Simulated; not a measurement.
# Zn10La3Re2, LDA: a self-consistent calculation at fixed positions

Program: an electronic-structure code (development build), plane waves with its own PAW datasets. The cell is a known structure type with other elements put in, at an estimated volume. It was generated, and needn't be a real material.

## Input

Lengths are in Å, energies in eV and positions fractional. Keys for the starting density, mixing and convergence are left out.

```yaml
crystal:
  lattice:
    - [4.31207717, 4.29297631, 0.0]
    - [4.31207717, -4.29297631, 0.0]
    - [3.33609925, 0.0, -7.01317079]
  atoms:
    - { symbol: Zn, position: [0.6754, 0.6754, 0.5267] }
    - { symbol: Zn, position: [0.3246, 0.3246, 0.4733] }
    - { symbol: Zn, position: [0.9037, 0.9037, 0.7189] }
    - { symbol: Zn, position: [0.0963, 0.0963, 0.2811] }
    - { symbol: La, position: [0.25651, 0.74349, 0.5] }
    - { symbol: La, position: [0.74349, 0.25651, 0.5] }
    - { symbol: Zn, position: [0.4013, 0.8717, 0.7878] }
    - { symbol: Zn, position: [0.1283, 0.5987, 0.2122] }
    - { symbol: Zn, position: [0.5987, 0.1283, 0.2122] }
    - { symbol: Zn, position: [0.8717, 0.4013, 0.7878] }
    - { symbol: La, position: [0.0, 0.0, 0.0] }
    - { symbol: Re, position: [0.63546, 0.63546, 0.82572] }
    - { symbol: Re, position: [0.36454, 0.36454, 0.17428] }
    - { symbol: Zn, position: [0.6455, 0.6455, 0.0978] }
    - { symbol: Zn, position: [0.3545, 0.3545, 0.9022] }
kpoints:
  mp_grid: { grid: [3, 3, 3], shift: [0.0, 0.0, 0.5] }
magnetization:
  spin_polarized: false
scf:
  occupations: { method: fermi_dirac, width: 0.0145 }
  lower_state_search: "off"
hamiltonian:
  pseudopotentials: { kind: paw }
  xc: lda
basis:
  ecutwfc: 420
```

## Result

- Free energy: -71888.0680 eV per cell, -4792.5379 eV per atom (its zero depends on the PAW datasets)
- Energy extrapolated to zero smearing: -71888.0625 eV per cell
- Valence electrons: 183
- k-points at the start of the run: 10
- Spin: not polarised

Electrons near each atom are the smooth valence density's integral over a sphere (radii in Å: Zn 1.40, La 1.40, Re 1.40). The spheres may overlap, only waves up to 11 Å⁻¹ are summed, and the values aren't ionic charges.

| Atom | Electrons |
|---|---|
| Zn 1 | 11.88 |
| Zn 2 | 11.88 |
| Zn 3 | 12.19 |
| Zn 4 | 12.19 |
| La 5 | 8.49 |
| La 6 | 8.49 |
| Zn 7 | 12.10 |
| Zn 8 | 12.10 |
| Zn 9 | 12.10 |
| Zn 10 | 12.10 |
| La 11 | 8.59 |
| Re 12 | 15.24 |
| Re 13 | 15.24 |
| Zn 14 | 12.07 |
| Zn 15 | 12.07 |

Long-wave Fourier components of the smooth valence density, as its integral over the cell times exp(-iG·r), in electrons:

| h k l | d, Å | Re | Im |
|---|---|---|---|
| 0 0 1 | 7.013 | 5.66 | 0.00 |
| 0 1 0 | 5.768 | -17.0 | 0.00 |
| 1 0 0 | 5.768 | -17.0 | 0.00 |
| 0 1 1 | 5.372 | -28.9 | 0.00 |
| 1 0 1 | 5.372 | -28.9 | 0.00 |
| 1 -1 0 | 4.293 | 36.5 | 0.00 |
| 1 1 1 | 4.271 | 28.0 | 0.00 |
| 1 1 0 | 3.894 | -0.27 | 0.00 |
| 0 1 -1 | 3.889 | 16.8 | 0.00 |
| 1 0 -1 | 3.889 | 16.8 | 0.00 |
| 1 -1 1 | 3.662 | 9.88 | 0.00 |
| 1 -1 -1 | 3.662 | 9.88 | 0.00 |
| 0 1 2 | 3.537 | -1.53 | 0.00 |
| 1 0 2 | 3.537 | -1.53 | 0.00 |

This state isn't known to be the ground state.
